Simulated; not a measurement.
# Bi2Ag2K4, r2SCAN: a self-consistent calculation at fixed positions

Program: an electronic-structure code (development build), plane waves with its own PAW datasets. The cell is a slab in vacuum. It was generated, and needn't be a real material.

## Input

Lengths are in Å, energies in eV and positions fractional. Keys for the starting density, mixing and convergence are left out.

```yaml
crystal:
  lattice:
    - [6.852046, 0.0, 0.0]
    - [0.077106, 6.345754, 0.0]
    - [0.0, 0.0, 19.437906]
  atoms:
    - { symbol: Bi, position: [0.980653, 0.75787, 0.286864] }
    - { symbol: Bi, position: [0.338368, 0.262379, 0.113096] }
    - { symbol: Ag, position: [0.510964, 0.006199, 0.032877] }
    - { symbol: Ag, position: [0.515269, 0.503295, 0.008237] }
    - { symbol: K, position: [0.070794, 0.715305, 0.104922] }
    - { symbol: K, position: [0.277873, 0.258373, 0.319596] }
    - { symbol: K, position: [0.826891, 0.233258, 0.195692] }
    - { symbol: K, position: [0.48593, 0.716138, 0.213606] }
kpoints:
  mp_grid: { grid: [3, 3, 1], shift: [0.0, 0.5, 0.0] }
magnetization:
  spin_polarized: false
scf:
  occupations: { method: fermi_dirac, width: 0.1211 }
  lower_state_search: "off"
hamiltonian:
  pseudopotentials: { kind: paw }
  xc: r2scan
basis:
  ecutwfc: 500
```

## Result

- Free energy: -46199.2795 eV per cell, -5774.9099 eV per atom (its zero depends on the PAW datasets)
- Energy extrapolated to zero smearing: -46199.1703 eV per cell
- Valence electrons: 104
- k-points at the start of the run: 5
- Spin: not polarised

Electrons near each atom are the smooth valence density's integral over a sphere (radii in Å: Bi 1.40, Ag 1.40, K 1.40). The spheres may overlap, only waves up to 11 Å⁻¹ are summed, and the values aren't ionic charges.

| Atom | Electrons |
|---|---|
| Bi 1 | 12.83 |
| Bi 2 | 12.95 |
| Ag 3 | 18.02 |
| Ag 4 | 17.91 |
| K 5 | 7.82 |
| K 6 | 7.79 |
| K 7 | 7.82 |
| K 8 | 7.83 |

Long-wave Fourier components of the smooth valence density, as its integral over the cell times exp(-iG·r), in electrons:

| h k l | d, Å | Re | Im |
|---|---|---|---|
| 0 0 1 | 19.438 | 53.2 | -59.1 |
| 0 0 2 | 9.719 | 7.02 | -27.4 |
| 1 0 0 | 6.851 | -26.8 | -11.5 |
| 0 0 3 | 6.479 | 25.5 | -8.79 |
| 1 0 1 | 6.462 | -45.2 | -6.20 |
| 1 0 -1 | 6.462 | -28.5 | -0.53 |
| 0 1 0 | 6.346 | -3.17 | -0.29 |
| 0 1 1 | 6.032 | -0.38 | -5.42 |
| 0 1 -1 | 6.032 | -4.50 | -4.52 |
| 1 0 2 | 5.600 | -41.9 | 13.5 |
| 1 0 -2 | 5.600 | -33.4 | -15.2 |
| 0 1 2 | 5.313 | -8.33 | -9.75 |
| 0 1 -2 | 5.313 | 5.59 | -5.17 |
| 0 0 4 | 4.859 | 21.0 | -25.8 |

This state isn't known to be the ground state.
